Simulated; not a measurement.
# CoO3Y, r2SCAN +U: a self-consistent calculation at fixed positions

Program: an electronic-structure code (development build), plane waves with its own PAW datasets. The cell is a known structure type with other elements put in, at an estimated volume. It was generated, and needn't be a real material.

## Input

Lengths are in Å, energies in eV and positions fractional. Keys for the starting density, mixing and convergence are left out.

```yaml
crystal:
  lattice:
    - [3.96470185, 0.0, 0.0]
    - [0.0, 3.96470185, 0.0]
    - [0.0, 0.0, 3.96470185]
  atoms:
    - { symbol: Co, position: [0.0, 0.0, 0.0], spin: 4.0 }
    - { symbol: O, position: [0.5, 0.0, 0.0] }
    - { symbol: O, position: [0.0, 0.5, 0.0] }
    - { symbol: O, position: [0.0, 0.0, 0.5] }
    - { symbol: "Y", position: [0.5, 0.5, 0.5] }
kpoints:
  mp_grid: { grid: [5, 5, 5], shift: [0.5, 0.5, 0.5] }
magnetization:
  spin_polarized: true
scf:
  occupations: { method: fermi_dirac }
hamiltonian:
  pseudopotentials: { kind: paw }
  xc: r2scan
  hubbard:
    projectors: all-electron-ortho-atomic
    sites: [{ species: Co, l: d, u_eff: 5.72 }]
basis:
  ecutwfc: 500
```

## Result

- Free energy: -10698.1495 eV per cell, -2139.6299 eV per atom (its zero depends on the PAW datasets)
- Energy extrapolated to zero smearing: -10698.1401 eV per cell
- Valence electrons: 46
- k-points at the start of the run: 63 (the crystal's symmetry wasn't imposed)
- Spin: collinear
- Total spin moment of the cell: about 2.0 μB

Electrons near each atom are the smooth valence density's integral over a sphere (radii in Å: Co 1.39, O 0.95, Y 1.40). The spheres may overlap, only waves up to 11 Å⁻¹ are summed, and the values aren't ionic charges. The spin moments are the program's own, from other spheres that don't overlap.

| Atom | Electrons | Spin moment, μB |
|---|---|---|
| Co 1 | 17.05 | 2.29 |
| O 2 | 5.66 | -0.16 |
| O 3 | 5.66 | -0.16 |
| O 4 | 5.66 | -0.16 |
| Y 5 | 8.43 | 0.01 |

Eigenvalues of the Hubbard occupation matrices (spin up; spin down):

- Co 1 3d: 0.88 0.88 1.00 1.00 1.00; 0.05 0.14 0.14 1.00 1.00

Long-wave Fourier components of the smooth valence density, as its integral over the cell times exp(-iG·r), in electrons:

| h k l | d, Å | Re | Im |
|---|---|---|---|
| 0 0 1 | 3.965 | 12.4 | 0.00 |
| 0 1 0 | 3.965 | 12.4 | 0.00 |
| 1 0 0 | 3.965 | 12.4 | 0.00 |
| 0 1 1 | 2.804 | 12.4 | 0.00 |
| 0 1 -1 | 2.804 | 12.3 | 0.00 |
| 1 0 1 | 2.804 | 12.4 | 0.00 |
| 1 0 -1 | 2.804 | 12.3 | 0.00 |
| 1 1 0 | 2.804 | 12.4 | 0.00 |
| 1 -1 0 | 2.804 | 12.3 | 0.00 |
| 1 1 1 | 2.289 | -3.73 | 0.00 |
| 1 1 -1 | 2.289 | -3.77 | 0.00 |
| 1 -1 1 | 2.289 | -3.77 | 0.00 |
| 1 -1 -1 | 2.289 | -3.77 | 0.00 |
| 0 0 2 | 1.982 | 21.1 | 0.00 |

This state isn't known to be the ground state.
